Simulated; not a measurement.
# AuLi2Sb, a composed functional: a self-consistent calculation at fixed positions

Program: an electronic-structure code (development build), plane waves with its own PAW datasets. The cell is strained, with displaced atoms. It was generated, and needn't be a real material.

## Input

Lengths are in Å, energies in eV and positions fractional. Keys for the starting density, mixing and convergence are left out.

```yaml
crystal:
  lattice:
    - [-0.012805, 3.27095, 3.251473]
    - [3.233615, 0.018771, 3.219896]
    - [3.24415, 3.249909, 0.008236]
  atoms:
    - { symbol: Au, position: [0.763093, 0.748505, 0.749359] }
    - { symbol: Li, position: [0.48801, 0.513204, 0.47481] }
    - { symbol: Sb, position: [0.006033, 0.987888, 0.994745] }
    - { symbol: Li, position: [0.248627, 0.280292, 0.260325] }
kpoints:
  mp_grid: { grid: [5, 5, 5], shift: [0.5, 0.0, 0.5] }
magnetization:
  spin_polarized: false
scf:
  occupations: { method: fermi_dirac, width: 0.0641 }
  lower_state_search: "off"
hamiltonian:
  pseudopotentials: { kind: paw }
  xc: { exchange: { b88: 0.24, pbe: 0.76 }, correlation: vwn5 }
basis:
  ecutwfc: 420
```

## Result

- Free energy: -20217.7317 eV per cell, -5054.4329 eV per atom (its zero depends on the PAW datasets)
- Energy extrapolated to zero smearing: -20217.7304 eV per cell
- Valence electrons: 40
- k-points at the start of the run: 63
- Spin: not polarised

Electrons near each atom are the smooth valence density's integral over a sphere (radii in Å: Au 1.40, Li 1.40, Sb 1.40). The spheres may overlap, only waves up to 11 Å⁻¹ are summed, and the values aren't ionic charges.

| Atom | Electrons |
|---|---|
| Au 1 | 17.98 |
| Li 2 | 2.70 |
| Sb 3 | 13.29 |
| Li 4 | 2.74 |

Long-wave Fourier components of the smooth valence density, as the integral over the cell of the density times exp(-iG·r), in electrons:

| h k l | d, Å | Re | Im |
|---|---|---|---|
| 1 0 0 | 3.769 | 9.63 | 11.2 |
| 1 1 1 | 3.750 | 8.00 | -11.4 |
| 0 0 1 | 3.737 | 8.24 | 11.8 |
| 0 1 0 | 3.721 | 7.83 | 12.8 |
| 1 0 1 | 3.251 | -3.05 | 1.51 |
| 0 1 1 | 3.245 | -3.03 | 1.53 |
| 1 1 0 | 3.231 | -2.96 | 1.62 |
| 2 1 1 | 2.306 | 18.6 | -1.12 |
| 1 0 -1 | 2.298 | 18.6 | -1.25 |
| 1 -1 0 | 2.297 | 18.5 | -1.00 |
| 1 1 2 | 2.296 | 18.5 | 0.13 |
| 1 2 1 | 2.282 | 18.3 | -0.10 |
| 0 1 -1 | 2.278 | 18.4 | -0.25 |
| 2 0 1 | 1.967 | 3.28 | -5.93 |

This state isn't known to be the ground state.
